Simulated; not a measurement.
# La2Au2Ge2, r2SCAN: a self-consistent calculation at fixed positions

Program: an electronic-structure code (development build), plane waves with its own PAW datasets. The cell is strained, with displaced atoms. It was generated, and needn't be a real material.

## Input

Lengths are in Å, energies in eV and positions fractional. Keys for the starting density, mixing and convergence are left out.

```yaml
crystal:
  lattice:
    - [4.613367, -0.045754, 0.061824]
    - [-2.346307, 3.969863, -0.01159]
    - [0.113069, 0.040803, 8.215515]
  atoms:
    - { symbol: La, position: [0.018277, 0.030003, 0.009382] }
    - { symbol: La, position: [0.981443, 0.986199, 0.490221] }
    - { symbol: Au, position: [0.353772, 0.69104, 0.25344] }
    - { symbol: Au, position: [0.667879, 0.326535, 0.755181] }
    - { symbol: Ge, position: [0.353273, 0.647468, 0.768068] }
    - { symbol: Ge, position: [0.671417, 0.336018, 0.2855] }
kpoints:
  mp_grid: { grid: [5, 5, 3], shift: [0.0, 0.0, 0.0] }
magnetization:
  spin_polarized: false
scf:
  occupations: { method: fermi_dirac }
  lower_state_search: "off"
hamiltonian:
  pseudopotentials: { kind: paw }
  xc: r2scan
basis:
  ecutwfc: 500
```

## Result

- Free energy: -47467.7247 eV per cell, -7911.2875 eV per atom (its zero depends on the PAW datasets)
- Energy extrapolated to zero smearing: -47467.7016 eV per cell
- Valence electrons: 88
- k-points at the start of the run: 38
- Spin: not polarised

Electrons near each atom are the smooth valence density's integral over a sphere (radii in Å: La 1.40, Au 1.40, Ge 1.40). The spheres may overlap, only waves up to 11 Å⁻¹ are summed, and the values aren't ionic charges.

| Atom | Electrons |
|---|---|
| La 1 | 8.08 |
| La 2 | 8.15 |
| Au 3 | 17.98 |
| Au 4 | 17.94 |
| Ge 5 | 12.99 |
| Ge 6 | 13.05 |

Long-wave Fourier components of the smooth valence density, as the integral over the cell of the density times exp(-iG·r), in electrons:

| h k l | d, Å | Re | Im |
|---|---|---|---|
| 0 0 1 | 8.213 | -1.24 | -0.87 |
| 0 0 2 | 4.106 | -38.2 | 9.08 |
| 1 -1 0 | 4.017 | -12.4 | 1.97 |
| 1 0 0 | 3.947 | -16.3 | 2.03 |
| 0 1 0 | 3.946 | -12.8 | -0.59 |
| 1 -1 1 | 3.635 | 4.49 | 4.38 |
| 1 0 1 | 3.598 | -4.41 | -4.26 |
| 1 -1 -1 | 3.582 | -2.86 | 1.36 |
| 0 1 1 | 3.571 | 7.31 | -2.01 |
| 0 1 -1 | 3.543 | -6.64 | 3.93 |
| 1 0 -1 | 3.519 | 4.97 | -3.07 |
| 1 -1 2 | 2.899 | 28.0 | -4.63 |
| 1 0 2 | 2.887 | 27.0 | -4.89 |
| 0 1 2 | 2.860 | 28.1 | -4.83 |

This state isn't known to be the ground state.
